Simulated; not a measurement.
# Ge3, a composed functional: a self-consistent calculation at fixed positions

Program: an electronic-structure code (development build), plane waves with its own PAW datasets. The cell is a crystal's, with a point defect. It was generated, and needn't be a real material.

## Input

Lengths are in Å, energies in eV and positions fractional. Keys for the starting density, mixing and convergence are left out.

```yaml
crystal:
  lattice:
    - [-0.028286, 4.070186, -0.028011]
    - [4.06112, -0.028286, 0.036858]
    - [1.975443, 2.052089, -4.524725]
  atoms:
    - { symbol: Ge, position: [0.976452, 0.981478, 0.022931] }
    - { symbol: Ge, position: [0.730269, 0.251324, 0.4979] }
    - { symbol: Ge, position: [0.199488, 0.742728, 0.53071] }
kpoints:
  mp_grid: { grid: [5, 5, 4], shift: [0.5, 0.0, 0.5] }
magnetization:
  spin_polarized: false
scf:
  occupations: { method: fermi_dirac }
  lower_state_search: "off"
hamiltonian:
  pseudopotentials: { kind: paw }
  xc:
    exchange: { pbe: { weight: 1.0, kappa: 0.694, mu: 0.2583 } }
    correlation: pbe
basis:
  ecutwfc: 420
```

## Result

- Free energy: -12931.1171 eV per cell, -4310.3724 eV per atom (its zero depends on the PAW datasets)
- Energy extrapolated to zero smearing: -12931.0899 eV per cell
- Valence electrons: 42
- k-points at the start of the run: 50
- Spin: not polarised

Electrons near each atom are the smooth valence density's integral over a sphere (radii in Å: Ge 1.40). The spheres may overlap, only waves up to 11 Å⁻¹ are summed, and the values aren't ionic charges.

| Atom | Electrons |
|---|---|
| Ge 1 | 12.54 |
| Ge 2 | 12.61 |
| Ge 3 | 12.61 |

Long-wave Fourier components of the smooth valence density, as its integral over the cell times exp(-iG·r), in electrons:

| h k l | d, Å | Re | Im |
|---|---|---|---|
| 0 0 1 | 4.528 | -11.5 | 0.41 |
| 1 0 1 | 3.731 | 10.8 | 0.06 |
| 0 1 0 | 3.730 | 10.0 | 1.23 |
| 1 0 0 | 3.693 | 12.6 | 2.03 |
| 0 1 1 | 3.680 | 9.01 | -0.18 |
| 1 -1 0 | 2.894 | -8.98 | -3.47 |
| 1 1 1 | 2.855 | -9.19 | -1.66 |
| 1 -1 1 | 2.464 | 25.3 | 0.94 |
| 0 1 -1 | 2.444 | 10.3 | 2.39 |
| 1 0 2 | 2.441 | 6.46 | -1.24 |
| 1 1 0 | 2.418 | 24.3 | 6.14 |
| 1 -1 -1 | 2.414 | 24.0 | 6.21 |
| 1 1 2 | 2.412 | 25.0 | 0.79 |
| 1 0 -1 | 2.409 | 4.79 | 1.38 |

This state isn't known to be the ground state.
